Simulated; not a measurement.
# Ni5Th, PBE: a self-consistent calculation at fixed positions

Program: an electronic-structure code (development build), plane waves with its own PAW datasets. The cell is a known structure type with other elements put in, then strained and with its atoms displaced. It was generated, and needn't be a real material.

## Input

Lengths are in Å, energies in eV and positions fractional. Keys for the starting density, mixing and convergence are left out.

```yaml
crystal:
  lattice:
    - [2.497825, 4.409536, -0.008001]
    - [-2.399083, 4.352527, 0.025701]
    - [-0.026977, 0.00818, 4.015167]
  atoms:
    - { symbol: Ni, position: [0.522935, 0.467155, 0.500341] }
    - { symbol: Ni, position: [0.563742, 0.985829, 0.489101] }
    - { symbol: Ni, position: [0.996634, 0.525636, 0.469571] }
    - { symbol: Ni, position: [0.323736, 0.328483, 0.015919] }
    - { symbol: Ni, position: [0.679321, 0.651672, 0.976825] }
    - { symbol: Th, position: [0.01508, 0.961518, 0.022025] }
kpoints:
  mp_grid: { grid: [4, 4, 5], shift: [0.0, 0.0, 0.5] }
magnetization:
  spin_polarized: false
scf:
  occupations: { method: fermi_dirac }
  lower_state_search: "off"
hamiltonian:
  pseudopotentials: { kind: paw }
  xc: pbe
basis:
  ecutwfc: 420
```

## Result

- Free energy: -42434.1676 eV per cell, -7072.3613 eV per atom (its zero depends on the PAW datasets)
- Energy extrapolated to zero smearing: -42434.0459 eV per cell
- Valence electrons: 102
- k-points at the start of the run: 42
- Spin: not polarised

Electrons near each atom are the smooth valence density's integral over a sphere (radii in Å: Ni 1.38, Th 1.40). The spheres may overlap, only waves up to 11 Å⁻¹ are summed, and the values aren't ionic charges.

| Atom | Electrons |
|---|---|
| Ni 1 | 17.87 |
| Ni 2 | 17.99 |
| Ni 3 | 18.01 |
| Ni 4 | 17.92 |
| Ni 5 | 17.92 |
| Th 6 | 8.64 |

Long-wave Fourier components of the smooth valence density, as the integral over the cell of the density times exp(-iG·r), in electrons:

| h k l | d, Å | Re | Im |
|---|---|---|---|
| 1 1 0 | 4.380 | -24.7 | 8.13 |
| 1 0 0 | 4.316 | -21.2 | 8.17 |
| 0 1 0 | 4.232 | -25.0 | 1.27 |
| 0 0 1 | 4.015 | -9.03 | -4.10 |
| 1 1 1 | 2.966 | 5.44 | -4.22 |
| 1 0 -1 | 2.954 | 7.06 | -5.29 |
| 1 1 -1 | 2.953 | -1.71 | -9.76 |
| 0 1 1 | 2.933 | 0.12 | -0.03 |
| 1 0 1 | 2.925 | 1.74 | -10.2 |
| 0 1 -1 | 2.893 | 4.33 | -1.24 |
| 2 1 0 | 2.534 | 11.8 | -4.40 |
| 1 2 0 | 2.483 | 14.4 | -0.49 |
| 1 -1 0 | 2.448 | 14.9 | -3.12 |
| 2 2 0 | 2.190 | 22.8 | -8.81 |

This state isn't known to be the ground state. Spin polarisation was switched off, and a magnetic state may lie much lower.
